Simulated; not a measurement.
# Se4CrNb2, LDA with spin-orbit coupling: a self-consistent calculation at fixed positions

Program: an electronic-structure code (development build), plane waves with its own PAW datasets. The cell matches entry 1527788 of the Crystallography Open Database, at 1.025 times its volume per atom.

## Input

Lengths are in Å, energies in eV and positions fractional. Keys for the starting density, mixing and convergence are left out.

```yaml
crystal:
  lattice:
    - [0.0, 3.509402, 0.0]
    - [4.006656, -1.754701, 5.539572]
    - [3.06558, 0.0, -5.539572]
  atoms:
    - { symbol: Se, position: [0.6353, 0.2706, 0.9746] }
    - { symbol: Se, position: [0.3647, 0.7294, 0.0254] }
    - { symbol: Cr, position: [0.0, 0.0, 0.0] }
    - { symbol: Se, position: [0.899, 0.798, 0.554] }
    - { symbol: Se, position: [0.101, 0.202, 0.446] }
    - { symbol: Nb, position: [0.2575, 0.515, 0.32] }
    - { symbol: Nb, position: [0.7425, 0.485, 0.68] }
kpoints:
  mp_grid: { grid: [5, 3, 3], shift: [0.0, 0.5, 0.0] }
magnetization:
  noncollinear: true
  spin_orbit: true
scf:
  occupations: { method: fermi_dirac }
hamiltonian:
  pseudopotentials: { kind: paw_fr }
  xc: lda
basis:
  ecutwfc: 420
```

## Result

- Free energy: -33748.4447 eV per cell, -4821.2064 eV per atom (its zero depends on the PAW datasets)
- Energy extrapolated to zero smearing: -33748.3285 eV per cell
- Valence electrons: 104
- k-points at the start of the run: 23
- Spin: spinor wavefunctions, with every site's spin moment under 0.01 μB

Electrons near each atom are the smooth valence density's integral over a sphere (radii in Å: Se 1.40, Cr 1.40, Nb 1.40). The spheres may overlap, only waves up to 11 Å⁻¹ are summed, and the values aren't ionic charges.

| Atom | Electrons |
|---|---|
| Se 1 | 15.11 |
| Se 2 | 15.11 |
| Cr 3 | 13.29 |
| Se 4 | 15.24 |
| Se 5 | 15.24 |
| Nb 6 | 11.41 |
| Nb 7 | 11.41 |

Long-wave Fourier components of the smooth valence density, as its integral over the cell times exp(-iG·r), in electrons:

| h k l | d, Å | Re | Im |
|---|---|---|---|
| 0 1 0 | 6.188 | -4.33 | 0.00 |
| 0 0 1 | 5.730 | 4.43 | 0.00 |
| 0 1 -1 | 5.540 | 12.4 | 0.00 |
| 0 1 1 | 3.523 | 4.90 | 0.00 |
| 0 2 -1 | 3.391 | 7.37 | 0.00 |
| 1 0 0 | 3.376 | 12.7 | 0.00 |
| 1 -1 0 | 3.376 | 12.7 | 0.00 |
| 0 1 -2 | 3.163 | 1.60 | 0.00 |
| 0 2 0 | 3.094 | -16.5 | 0.00 |
| 1 0 -1 | 3.069 | -1.84 | 0.00 |
| 1 -1 1 | 3.069 | -1.84 | 0.00 |
| 0 0 2 | 2.865 | 37.4 | 0.00 |
| 1 0 1 | 2.772 | -37.6 | 0.00 |
| 1 -1 -1 | 2.772 | -37.6 | 0.00 |

A later search on this cell and these settings reached a lower state, so the state above isn't the ground state.
